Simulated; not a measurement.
# Ge4Au8, a composed functional: a self-consistent calculation at fixed positions

Program: an electronic-structure code (development build), plane waves with its own PAW datasets. The cell is a known structure type with other elements put in, then strained and with its atoms displaced. It was generated, and needn't be a real material.

## Input

Lengths are in Å, energies in eV and positions fractional. Keys for the starting density, mixing and convergence are left out.

```yaml
crystal:
  lattice:
    - [3.279132, 0.013145, 0.023023]
    - [1.602536, -9.26038, -0.028406]
    - [-0.050372, -0.031003, -7.020799]
  atoms:
    - { symbol: Ge, position: [0.285538, 0.410355, 0.245245] }
    - { symbol: Ge, position: [0.687101, 0.588486, 0.758778] }
    - { symbol: Au, position: [0.398117, 0.349507, 0.619845] }
    - { symbol: Au, position: [0.712347, 0.659816, 0.107806] }
    - { symbol: Au, position: [0.48653, 0.035347, 0.97558] }
    - { symbol: Au, position: [0.560993, 0.939343, 0.520391] }
    - { symbol: Ge, position: [0.0113, 0.888384, 0.138526] }
    - { symbol: Ge, position: [0.958629, 0.138903, 0.709996] }
    - { symbol: Au, position: [0.183105, 0.633621, 0.463808] }
    - { symbol: Au, position: [0.834425, 0.327486, 0.970946] }
    - { symbol: Au, position: [0.075303, 0.836233, 0.827215] }
    - { symbol: Au, position: [0.983826, 0.182418, 0.323201] }
kpoints:
  mp_grid: { grid: [6, 2, 3], shift: [0.5, 0.5, 0.0] }
magnetization:
  spin_polarized: false
scf:
  occupations: { method: cold, width: 0.1062 }
  lower_state_search: "off"
hamiltonian:
  pseudopotentials: { kind: paw }
  xc: { exchange: r2scan, correlation: pbe }
basis:
  ecutwfc: 500
```

## Result

- Free energy: -122498.7403 eV per cell, -10208.2284 eV per atom (its zero depends on the PAW datasets)
- Energy extrapolated to zero smearing: -122498.7396 eV per cell
- Valence electrons: 208
- k-points at the start of the run: 18
- Spin: not polarised

Electrons near each atom are the smooth valence density's integral over a sphere (radii in Å: Ge 1.40, Au 1.40). The spheres may overlap, only waves up to 11 Å⁻¹ are summed, and the values aren't ionic charges.

| Atom | Electrons |
|---|---|
| Ge 1 | 13.02 |
| Ge 2 | 12.92 |
| Au 3 | 17.95 |
| Au 4 | 17.93 |
| Au 5 | 18.17 |
| Au 6 | 17.76 |
| Ge 7 | 13.51 |
| Ge 8 | 13.15 |
| Au 9 | 17.86 |
| Au 10 | 17.97 |
| Au 11 | 18.12 |
| Au 12 | 17.85 |

Long-wave Fourier components of the smooth valence density, as its integral over the cell times exp(-iG·r), in electrons:

| h k l | d, Å | Re | Im |
|---|---|---|---|
| 0 1 0 | 9.267 | 6.47 | -1.85 |
| 0 0 1 | 7.020 | 7.46 | 7.42 |
| 0 1 1 | 5.619 | 7.34 | 11.8 |
| 0 1 -1 | 5.572 | 8.79 | -0.73 |
| 0 2 0 | 4.633 | -3.86 | 4.24 |
| 0 2 1 | 3.882 | -7.06 | 11.9 |
| 0 2 -1 | 3.852 | 2.66 | 7.36 |
| 0 0 2 | 3.510 | 6.20 | -8.33 |
| 0 1 2 | 3.292 | 15.3 | 15.4 |
| 0 1 -2 | 3.273 | 7.12 | 1.01 |
| 1 0 0 | 3.233 | 11.6 | 4.61 |
| 1 1 0 | 3.224 | 6.10 | 1.55 |
| 0 3 0 | 3.089 | 24.7 | 17.6 |
| 1 0 -1 | 2.954 | 16.5 | 33.7 |

This state isn't known to be the ground state.
